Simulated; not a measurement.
# LaRh3Ga, PBE0 with spin-orbit coupling: a self-consistent calculation at fixed positions

Program: an electronic-structure code (development build), plane waves with its own PAW datasets. The cell is a known structure type with other elements put in, at an estimated volume. It was generated, and needn't be a real material.

## Input

Lengths are in Å, energies in eV and positions fractional. Keys for the starting density, mixing and convergence are left out.

```yaml
crystal:
  lattice:
    - [4.401324, 0.0, 0.0]
    - [0.0, 4.401324, 0.0]
    - [0.0, 0.0, 4.401324]
  atoms:
    - { symbol: La, position: [0.0, 0.0, 0.0] }
    - { symbol: Rh, position: [0.0, 0.5, 0.5] }
    - { symbol: Rh, position: [0.5, 0.0, 0.5] }
    - { symbol: Rh, position: [0.5, 0.5, 0.0] }
    - { symbol: Ga, position: [0.5, 0.5, 0.5] }
kpoints:
  mp_grid: { grid: [2, 2, 2], shift: [0, 0, 0] }
magnetization:
  noncollinear: true
  spin_orbit: true
scf:
  occupations: { method: fermi_dirac }
hamiltonian:
  pseudopotentials: { kind: paw_fr }
  xc: pbe0
basis:
  ecutwfc: 420
```

## Result

The hybrid ran on the mesh above. Its free energy and density were then corrected to a 4×4×4 mesh, by adding the change that a PBE run showed between the two meshes.

- Free energy: -29246.0154 eV per cell, -5849.2031 eV per atom (its zero depends on the PAW datasets)
- Valence electrons: 75
- k-points at the start of the run: 4
- Spin: spinor wavefunctions, with every site's spin moment under 0.01 μB

Electrons near each atom are the smooth valence density's integral over a sphere (radii in Å: La 1.40, Rh 1.40, Ga 1.40). The spheres may overlap, only waves up to 11 Å⁻¹ are summed, and the values aren't ionic charges.

| Atom | Electrons |
|---|---|
| La 1 | 8.18 |
| Rh 2 | 16.56 |
| Rh 3 | 16.56 |
| Rh 4 | 16.56 |
| Ga 5 | 13.97 |

Long-wave Fourier components of the smooth valence density, as its integral over the cell times exp(-iG·r), in electrons:

| h k l | d, Å | Re | Im |
|---|---|---|---|
| 0 0 1 | 4.401 | -17.8 | 0.00 |
| 0 1 0 | 4.401 | -17.8 | 0.00 |
| 1 0 0 | 4.401 | -17.8 | 0.00 |
| 0 1 1 | 3.112 | 2.33 | 0.00 |
| 0 1 -1 | 3.112 | 2.33 | 0.00 |
| 1 0 1 | 3.112 | 2.33 | 0.00 |
| 1 0 -1 | 3.112 | 2.33 | 0.00 |
| 1 1 0 | 3.112 | 2.33 | 0.00 |
| 1 -1 0 | 3.112 | 2.33 | 0.00 |
| 1 1 1 | 2.541 | 22.1 | 0.00 |
| 1 1 -1 | 2.541 | 22.1 | 0.00 |
| 1 -1 1 | 2.541 | 22.1 | 0.00 |
| 1 -1 -1 | 2.541 | 22.1 | 0.00 |
| 0 0 2 | 2.201 | 32.5 | 0.00 |

A later search on this cell and these settings reached a state 27 meV per atom lower, so the state above isn't the ground state.
